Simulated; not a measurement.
# CaSi6, a composed functional: a self-consistent calculation at fixed positions

Program: an electronic-structure code (development build), plane waves with its own PAW datasets. The cell is a known structure type with other elements put in, then strained and with its atoms displaced. It was generated, and needn't be a real material.

## Input

Lengths are in Å, energies in eV and positions fractional. Keys for the starting density, mixing and convergence are left out.

```yaml
crystal:
  lattice:
    - [4.946687, 0.02046, 0.033815]
    - [0.02046, 4.879819, 0.049355]
    - [0.033815, 0.049355, 4.908764]
  atoms:
    - { symbol: Ca, position: [0.511662, 0.499219, 0.484163] }
    - { symbol: Si, position: [0.039066, 0.000424, 0.301159] }
    - { symbol: Si, position: [0.978545, 0.998759, 0.712079] }
    - { symbol: Si, position: [0.332074, 0.987251, 0.991119] }
    - { symbol: Si, position: [0.729612, 0.983167, 0.039575] }
    - { symbol: Si, position: [0.985246, 0.278928, 0.993886] }
    - { symbol: Si, position: [0.018758, 0.72215, 0.03125] }
kpoints:
  mp_grid: { grid: [2, 2, 2], shift: [0, 0, 0] }
magnetization:
  spin_polarized: false
scf:
  occupations: { method: cold, width: 0.1668 }
hamiltonian:
  pseudopotentials: { kind: paw }
  xc:
    exchange: hjs_pbesol
    correlation: pbesol
    exx: { coeff: 0.173, omega: 0.285 }
basis:
  ecutwfc: 420
```

## Result

The hybrid ran on the mesh above. Its free energy and density were then corrected to a 4×4×4 mesh, by adding the change that a PBEsol run showed between the two meshes.

- Free energy: -5531.1457 eV per cell, -790.1637 eV per atom (its zero depends on the PAW datasets)
- Valence electrons: 34
- k-points at the start of the run: 8
- Spin: not polarised

Electrons near each atom are the smooth valence density's integral over a sphere (radii in Å: Ca 1.40, Si 1.40). The spheres may overlap, only waves up to 11 Å⁻¹ are summed, and the values aren't ionic charges.

| Atom | Electrons |
|---|---|
| Ca 1 | 8.30 |
| Si 2 | 5.16 |
| Si 3 | 4.94 |
| Si 4 | 4.69 |
| Si 5 | 5.41 |
| Si 6 | 4.95 |
| Si 7 | 5.19 |

Long-wave Fourier components of the smooth valence density, as its integral over the cell times exp(-iG·r), in electrons:

| h k l | d, Å | Re | Im |
|---|---|---|---|
| 1 0 0 | 4.946 | 0.98 | 0.58 |
| 0 0 1 | 4.908 | 1.18 | -1.61 |
| 0 1 0 | 4.879 | 1.74 | 0.47 |
| 1 0 1 | 3.508 | 7.44 | 0.20 |
| 0 1 1 | 3.495 | 8.42 | 0.69 |
| 1 1 0 | 3.488 | 8.18 | -0.44 |
| 1 0 -1 | 3.460 | 7.62 | -0.65 |
| 1 -1 0 | 3.459 | 7.54 | -0.36 |
| 0 1 -1 | 3.426 | 7.43 | -0.07 |
| 1 1 1 | 2.876 | -6.23 | -0.01 |
| 1 -1 -1 | 2.834 | -6.22 | 1.14 |
| 1 -1 1 | 2.821 | -6.87 | 0.11 |
| 1 1 -1 | 2.811 | -6.25 | 0.95 |
| 2 0 0 | 2.473 | 6.21 | -0.46 |

This state isn't known to be the ground state.
